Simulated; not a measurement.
# BaPCMn2, PBE: a self-consistent calculation at fixed positions

Program: an electronic-structure code (development build), plane waves with its own PAW datasets. The cell is a crystal's, with a point defect. It was generated, and needn't be a real material.

## Input

Lengths are in Å, energies in eV and positions fractional. Keys for the starting density, mixing and convergence are left out.

```yaml
crystal:
  lattice:
    - [0.007651, 3.879369, -0.008595]
    - [3.910506, 0.007651, -0.159547]
    - [2.217171, 1.957413, -6.692226]
  atoms:
    - { symbol: Ba, position: [0.966569, 0.95411, 0.033236] }
    - { symbol: P, position: [0.319246, 0.364864, 0.27316] }
    - { symbol: C, position: [0.609655, 0.654734, 0.735631] }
    - { symbol: Mn, position: [0.704016, 0.250362, 0.490818] }
    - { symbol: Mn, position: [0.245998, 0.798998, 0.491199] }
kpoints:
  mp_grid: { grid: [5, 5, 3], shift: [0.5, 0.5, 0.0] }
magnetization:
  spin_polarized: false
scf:
  occupations: { method: fermi_dirac }
  lower_state_search: "off"
hamiltonian:
  pseudopotentials: { kind: paw }
  xc: pbe
basis:
  ecutwfc: 420
```

## Result

- Free energy: -14751.1280 eV per cell, -2950.2256 eV per atom (its zero depends on the PAW datasets)
- Energy extrapolated to zero smearing: -14751.0047 eV per cell
- Valence electrons: 49
- k-points at the start of the run: 38
- Spin: not polarised

Electrons near each atom are the smooth valence density's integral over a sphere (radii in Å: Ba 1.40, P 1.39, C 1.06, Mn 1.40). The spheres may overlap, only waves up to 11 Å⁻¹ are summed, and the values aren't ionic charges.

| Atom | Electrons |
|---|---|
| Ba 1 | 7.40 |
| P 2 | 4.80 |
| C 3 | 3.21 |
| Mn 4 | 14.39 |
| Mn 5 | 14.42 |

Long-wave Fourier components of the smooth valence density, as its integral over the cell times exp(-iG·r), in electrons:

| h k l | d, Å | Re | Im |
|---|---|---|---|
| 0 0 1 | 6.592 | -20.9 | -3.60 |
| 0 1 1 | 3.825 | -2.72 | 0.99 |
| 1 0 1 | 3.726 | 4.00 | -0.25 |
| 1 0 0 | 3.717 | -1.69 | -0.06 |
| 0 1 0 | 3.662 | 4.70 | 1.18 |
| 0 0 2 | 3.296 | 20.7 | 1.14 |
| 0 1 2 | 3.040 | 9.94 | -1.26 |
| 1 0 2 | 2.914 | 3.47 | -1.25 |
| 1 0 -1 | 2.902 | 8.66 | 2.64 |
| 0 1 -1 | 2.808 | 2.64 | 2.29 |
| 1 1 1 | 2.756 | -12.5 | 0.15 |
| 1 -1 0 | 2.746 | -12.4 | -5.26 |
| 1 1 2 | 2.598 | 20.5 | 2.94 |
| 1 -1 -1 | 2.584 | 20.5 | 4.32 |

This state isn't known to be the ground state.
